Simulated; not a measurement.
# Ti4O6, r2SCAN: a self-consistent calculation at fixed positions

Program: an electronic-structure code (development build), plane waves with its own PAW datasets. The cell is strained, with displaced atoms. It was generated, and needn't be a real material.

## Input

Lengths are in Å, energies in eV and positions fractional. Keys for the starting density, mixing and convergence are left out.

```yaml
crystal:
  lattice:
    - [5.32007919, -0.03565639, -0.02255371]
    - [2.88090453, 4.51078872, 0.00828389]
    - [2.88253728, 1.60187567, 4.20393495]
  atoms:
    - { symbol: Ti, position: [0.10371933, 0.09803472, 0.09694329], spin: 1.0 }
    - { symbol: Ti, position: [0.3932074, 0.40113618, 0.40014741], spin: 1.0 }
    - { symbol: Ti, position: [0.89777539, 0.90140249, 0.90239218], spin: 1.0 }
    - { symbol: Ti, position: [0.60058201, 0.60585641, 0.59804251], spin: 1.0 }
    - { symbol: O, position: [0.70354091, 0.7987715, 0.24771849], spin: 0.0 }
    - { symbol: O, position: [0.25450791, 0.69523909, 0.80028686], spin: 0.0 }
    - { symbol: O, position: [0.79630143, 0.2543668, 0.70500351], spin: 0.0 }
    - { symbol: O, position: [0.29837673, 0.20171388, 0.74889522], spin: 0.0 }
    - { symbol: O, position: [0.75165021, 0.29545508, 0.19953351], spin: 0.0 }
    - { symbol: O, position: [0.19833473, 0.7516525, 0.30265676], spin: 0.0 }
kpoints:
  mp_grid: { grid: [4, 4, 4], shift: [0.0, 0.0, 0.0] }
magnetization:
  spin_polarized: true
scf:
  occupations: { method: fermi_dirac, width: 0.0338 }
hamiltonian:
  pseudopotentials: { kind: paw }
  xc: r2scan
basis:
  ecutwfc: 500
```

## Result

- Free energy: -13412.2631 eV per cell, -1341.2263 eV per atom (its zero depends on the PAW datasets)
- Energy extrapolated to zero smearing: -13412.2612 eV per cell
- Valence electrons: 84
- k-points at the start of the run: 36
- Spin: collinear, with every site's spin moment under 0.01 μB

Electrons near each atom are the smooth valence density's integral over a sphere (radii in Å: Ti 1.40, O 0.95). The spheres may overlap, only waves up to 11 Å⁻¹ are summed, and the values aren't ionic charges.

| Atom | Electrons |
|---|---|
| Ti 1 | 15.85 |
| Ti 2 | 15.64 |
| Ti 3 | 15.68 |
| Ti 4 | 15.86 |
| O 5 | 6.52 |
| O 6 | 6.40 |
| O 7 | 6.43 |
| O 8 | 6.50 |
| O 9 | 6.36 |
| O 10 | 6.47 |

Long-wave Fourier components of the smooth valence density, as its integral over the cell times exp(-iG·r), in electrons:

| h k l | d, Å | Re | Im |
|---|---|---|---|
| 1 1 1 | 4.439 | 0.95 | 0.02 |
| 1 0 0 | 4.228 | 0.06 | -0.26 |
| 0 1 0 | 4.221 | 0.08 | 0.23 |
| 0 0 1 | 4.209 | 0.26 | 0.03 |
| 0 1 1 | 3.734 | 20.1 | -0.69 |
| 1 0 1 | 3.683 | 19.3 | 0.04 |
| 1 1 0 | 3.680 | 18.9 | 0.11 |
| 1 2 1 | 2.672 | -29.3 | -0.53 |
| 1 1 2 | 2.667 | -29.0 | 0.32 |
| 2 1 1 | 2.657 | -29.4 | -0.18 |
| 1 -1 0 | 2.579 | 17.4 | 0.52 |
| 1 0 -1 | 2.573 | 17.2 | 0.66 |
| 0 1 -1 | 2.553 | 17.1 | -0.11 |
| 1 2 2 | 2.300 | 0.03 | -0.02 |

This state isn't known to be the ground state.
